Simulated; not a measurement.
# Se2Na4, PBE: a self-consistent calculation at fixed positions

Program: an electronic-structure code (development build), plane waves with its own PAW datasets. The cell is disordered. It was generated, and needn't be a real material.

## Input

Lengths are in Å, energies in eV and positions fractional. Keys for the starting density, mixing and convergence are left out.

```yaml
crystal:
  lattice:
    - [5.285627, 1.006374, 0.1601]
    - [-0.425285, 6.267701, -0.16874]
    - [0.369837, -0.561129, 4.937121]
  atoms:
    - { symbol: Se, position: [0.132711, 0.698802, 0.856776] }
    - { symbol: Se, position: [0.896645, 0.230344, 0.121695] }
    - { symbol: Na, position: [0.552125, 0.951354, 0.903115] }
    - { symbol: Na, position: [0.404683, 0.411421, 0.387871] }
    - { symbol: Na, position: [0.084269, 0.077705, 0.582046] }
    - { symbol: Na, position: [0.859504, 0.669601, 0.368256] }
kpoints:
  mp_grid: { grid: [4, 3, 4], shift: [0.5, 0.5, 0.5] }
magnetization:
  spin_polarized: false
scf:
  occupations: { method: fermi_dirac }
  lower_state_search: "off"
hamiltonian:
  pseudopotentials: { kind: paw }
  xc: pbe
basis:
  ecutwfc: 420
```

## Result

- Free energy: -16887.8522 eV per cell, -2814.6420 eV per atom (its zero depends on the PAW datasets)
- Energy extrapolated to zero smearing: -16887.8498 eV per cell
- Valence electrons: 68
- k-points at the start of the run: 24
- Spin: not polarised

Electrons near each atom are the smooth valence density's integral over a sphere (radii in Å: Se 1.40, Na 1.40). The spheres may overlap, only waves up to 11 Å⁻¹ are summed, and the values aren't ionic charges.

| Atom | Electrons |
|---|---|
| Se 1 | 14.95 |
| Se 2 | 14.98 |
| Na 3 | 8.25 |
| Na 4 | 8.25 |
| Na 5 | 8.31 |
| Na 6 | 8.29 |

Long-wave Fourier components of the smooth valence density, as its integral over the cell times exp(-iG·r), in electrons:

| h k l | d, Å | Re | Im |
|---|---|---|---|
| 0 1 0 | 6.164 | 1.15 | 0.77 |
| 1 0 0 | 5.318 | 18.8 | -1.71 |
| 0 0 1 | 4.906 | 7.19 | -1.18 |
| 1 1 0 | 4.320 | 8.08 | 4.07 |
| 0 1 -1 | 4.167 | 22.1 | -7.80 |
| 1 0 1 | 3.801 | 17.3 | 3.46 |
| 1 -1 0 | 3.785 | -6.56 | 3.34 |
| 0 1 1 | 3.577 | -9.18 | 11.0 |
| 1 0 -1 | 3.438 | -11.5 | 4.66 |
| 1 1 -1 | 3.287 | 8.77 | -0.05 |
| 1 -1 1 | 3.272 | -24.3 | 1.64 |
| 1 1 1 | 3.199 | -2.77 | -0.24 |
| 0 2 0 | 3.082 | -10.9 | -10.7 |
| 1 2 0 | 2.835 | -19.6 | -27.1 |

This state isn't known to be the ground state.
